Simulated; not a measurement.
# RhCe2In8, PBE: a self-consistent calculation at fixed positions

Program: an electronic-structure code (development build), plane waves with its own PAW datasets. The cell is strained, with displaced atoms. It was generated, and needn't be a real material.

## Input

Lengths are in Å, energies in eV and positions fractional. Keys for the starting density, mixing and convergence are left out.

```yaml
crystal:
  lattice:
    - [4.583918, -0.00054, 0.006974]
    - [-0.00054, 4.588121, -0.005585]
    - [0.018301, -0.014657, 12.117755]
  atoms:
    - { symbol: Rh, position: [0.999011, 0.016327, 0.004934] }
    - { symbol: Ce, position: [0.039906, 0.022119, 0.297712] }
    - { symbol: Ce, position: [0.975281, 0.005338, 0.667226] }
    - { symbol: In, position: [0.520177, 0.965892, 0.479981] }
    - { symbol: In, position: [0.970728, 0.489804, 0.493902] }
    - { symbol: In, position: [0.573338, 0.974599, 0.125234] }
    - { symbol: In, position: [0.981392, 0.507101, 0.118693] }
    - { symbol: In, position: [0.485159, 0.011042, 0.875303] }
    - { symbol: In, position: [0.014254, 0.513748, 0.877106] }
    - { symbol: In, position: [0.538119, 0.433491, 0.293184] }
    - { symbol: In, position: [0.511467, 0.522395, 0.70038] }
kpoints:
  mp_grid: { grid: [4, 4, 2], shift: [0.0, 0.5, 0.0] }
magnetization:
  spin_polarized: false
scf:
  occupations: { method: fermi_dirac, width: 0.0269 }
  lower_state_search: "off"
hamiltonian:
  pseudopotentials: { kind: paw }
  xc: pbe
basis:
  ecutwfc: 420
```

## Result

- Free energy: -64339.6560 eV per cell, -5849.0596 eV per atom (its zero depends on the PAW datasets)
- Energy extrapolated to zero smearing: -64339.6399 eV per cell
- Valence electrons: 145
- k-points at the start of the run: 16
- Spin: not polarised

Electrons near each atom are the smooth valence density's integral over a sphere (radii in Å: Rh 1.40, Ce 1.40, In 1.40). The spheres may overlap, only waves up to 11 Å⁻¹ are summed, and the values aren't ionic charges.

| Atom | Electrons |
|---|---|
| Rh 1 | 16.44 |
| Ce 2 | 9.49 |
| Ce 3 | 9.41 |
| In 4 | 11.55 |
| In 5 | 11.55 |
| In 6 | 11.72 |
| In 7 | 11.66 |
| In 8 | 11.51 |
| In 9 | 11.53 |
| In 10 | 11.62 |
| In 11 | 11.53 |

Long-wave Fourier components of the smooth valence density, as its integral over the cell times exp(-iG·r), in electrons:

| h k l | d, Å | Re | Im |
|---|---|---|---|
| 0 0 1 | 12.118 | 11.3 | -3.49 |
| 0 0 2 | 6.059 | 7.25 | -0.82 |
| 0 1 0 | 4.588 | 9.81 | -1.76 |
| 1 0 0 | 4.584 | 10.2 | 9.34 |
| 0 1 -1 | 4.294 | 17.3 | 2.35 |
| 1 0 1 | 4.292 | 18.5 | -1.86 |
| 0 1 1 | 4.287 | 8.46 | -2.79 |
| 1 0 -1 | 4.283 | 10.3 | -0.45 |
| 0 0 3 | 4.039 | -3.79 | -1.05 |
| 0 1 -2 | 3.662 | 13.0 | 3.01 |
| 1 0 2 | 3.661 | 27.2 | -3.00 |
| 0 1 2 | 3.653 | 21.0 | 2.78 |
| 1 0 -2 | 3.650 | 13.0 | 5.53 |
| 1 -1 0 | 3.243 | -10.3 | 1.16 |

This state isn't known to be the ground state.
